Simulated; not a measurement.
# Zr3In, PBE with spin-orbit coupling: a self-consistent calculation at fixed positions

Program: an electronic-structure code (development build), plane waves with its own PAW datasets. The cell is strained, with displaced atoms. It was generated, and needn't be a real material.

## Input

Lengths are in Å, energies in eV and positions fractional. Keys for the starting density, mixing and convergence are left out.

```yaml
crystal:
  lattice:
    - [4.411729, -0.073501, -0.003638]
    - [-0.073501, 4.299921, 0.040605]
    - [-0.003638, 0.040605, 4.40586]
  atoms:
    - { symbol: Zr, position: [0.092257, 0.52232, 0.469155] }
    - { symbol: Zr, position: [0.521239, 0.962588, 0.511474] }
    - { symbol: Zr, position: [0.509823, 0.484872, 0.028917] }
    - { symbol: In, position: [0.995513, 0.957254, 0.938823] }
kpoints:
  mp_grid: { grid: [4, 4, 4], shift: [0.5, 0.5, 0.5] }
magnetization:
  noncollinear: true
  spin_orbit: true
scf:
  occupations: { method: fermi_dirac }
hamiltonian:
  pseudopotentials: { kind: paw_fr }
  xc: pbe
basis:
  ecutwfc: 420
```

## Result

- Free energy: -18153.4373 eV per cell, -4538.3593 eV per atom (its zero depends on the PAW datasets)
- Energy extrapolated to zero smearing: -18153.3777 eV per cell
- Valence electrons: 49
- k-points at the start of the run: 32
- Spin: spinor wavefunctions, with every site's spin moment under 0.01 μB

Electrons near each atom are the smooth valence density's integral over a sphere (radii in Å: Zr 1.40, In 1.40). The spheres may overlap, only waves up to 11 Å⁻¹ are summed, and the values aren't ionic charges.

| Atom | Electrons |
|---|---|
| Zr 1 | 10.33 |
| Zr 2 | 10.28 |
| Zr 3 | 10.24 |
| In 4 | 11.79 |

Long-wave Fourier components of the smooth valence density, as its integral over the cell times exp(-iG·r), in electrons:

| h k l | d, Å | Re | Im |
|---|---|---|---|
| 1 0 0 | 4.410 | 0.12 | -2.75 |
| 0 0 1 | 4.405 | 0.72 | 1.17 |
| 0 1 0 | 4.298 | 0.97 | 4.96 |
| 1 -1 0 | 3.131 | 2.39 | 2.10 |
| 1 0 -1 | 3.118 | 3.00 | 0.48 |
| 1 0 1 | 3.115 | 1.53 | 5.73 |
| 0 1 1 | 3.105 | 0.20 | 4.61 |
| 0 1 -1 | 3.048 | 1.83 | -6.37 |
| 1 1 0 | 3.027 | 2.88 | 5.76 |
| 1 -1 -1 | 2.570 | 18.6 | -7.92 |
| 1 -1 1 | 2.535 | 19.7 | -3.84 |
| 1 1 1 | 2.509 | 18.1 | 1.08 |
| 1 1 -1 | 2.481 | 17.9 | -2.40 |
| 2 0 0 | 2.205 | 14.4 | -4.54 |

This state isn't known to be the ground state.
